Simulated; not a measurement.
# C2PtRb2, PBE: a self-consistent calculation at fixed positions

Program: an electronic-structure code (development build), plane waves with its own PAW datasets. The cell is a slab in vacuum. It was generated, and needn't be a real material.

## Input

Lengths are in Å, energies in eV and positions fractional. Keys for the starting density, mixing and convergence are left out.

```yaml
crystal:
  lattice:
    - [9.177977, 0.0, 0.0]
    - [0.05732, 4.875959, 0.0]
    - [0.0, 0.0, 17.07030908]
  atoms:
    - { symbol: C, position: [0.734309, 0.385157, 0.5020594] }
    - { symbol: C, position: [0.748585, 0.619067, 0.4979406] }
    - { symbol: Pt, position: [0.755223, 0.969137, 0.50034591] }
    - { symbol: Rb, position: [0.425445, 0.26927, 0.50195055] }
    - { symbol: Rb, position: [0.073197, 0.718336, 0.49896968] }
kpoints:
  mp_grid: { grid: [2, 4, 1], shift: [0.5, 0.5, 0.0] }
magnetization:
  spin_polarized: false
scf:
  occupations: { method: fermi_dirac }
  lower_state_search: "off"
hamiltonian:
  pseudopotentials: { kind: paw }
  xc: pbe
efield:
  axis: 3
  dipole_correction: true
basis:
  ecutwfc: 420
```

## Result

- Free energy: -19555.7637 eV per cell, -3911.1527 eV per atom (its zero depends on the PAW datasets)
- Energy extrapolated to zero smearing: -19555.6846 eV per cell
- Valence electrons: 44
- k-points at the start of the run: 4
- Spin: not polarised

Electrons near each atom are the smooth valence density's integral over a sphere (radii in Å: C 1.06, Pt 1.40, Rb 1.40). The spheres may overlap, only waves up to 11 Å⁻¹ are summed, and the values aren't ionic charges.

| Atom | Electrons |
|---|---|
| C 1 | 4.58 |
| C 2 | 5.05 |
| Pt 3 | 17.53 |
| Rb 4 | 7.45 |
| Rb 5 | 7.45 |

Long-wave Fourier components of the smooth valence density, as its integral over the cell times exp(-iG·r), in electrons:

| h k l | d, Å | Re | Im |
|---|---|---|---|
| 0 0 1 | 17.070 | -43.0 | 0.09 |
| 1 0 0 | 9.177 | 0.18 | 18.0 |
| 0 0 2 | 8.535 | 40.3 | -0.17 |
| 1 0 1 | 8.083 | -0.20 | -17.8 |
| 1 0 -1 | 8.083 | -0.17 | -17.6 |
| 1 0 2 | 6.250 | 0.20 | 17.1 |
| 1 0 -2 | 6.250 | 0.14 | 16.6 |
| 0 0 3 | 5.690 | -36.4 | 0.22 |
| 0 1 0 | 4.876 | 7.62 | 2.83 |
| 1 0 3 | 4.836 | -0.20 | -15.8 |
| 1 0 -3 | 4.836 | -0.11 | -15.2 |
| 0 1 1 | 4.688 | -7.33 | -2.76 |
| 0 1 -1 | 4.688 | -7.66 | -2.81 |
| 2 0 0 | 4.589 | -13.6 | 0.32 |

This state isn't known to be the ground state.
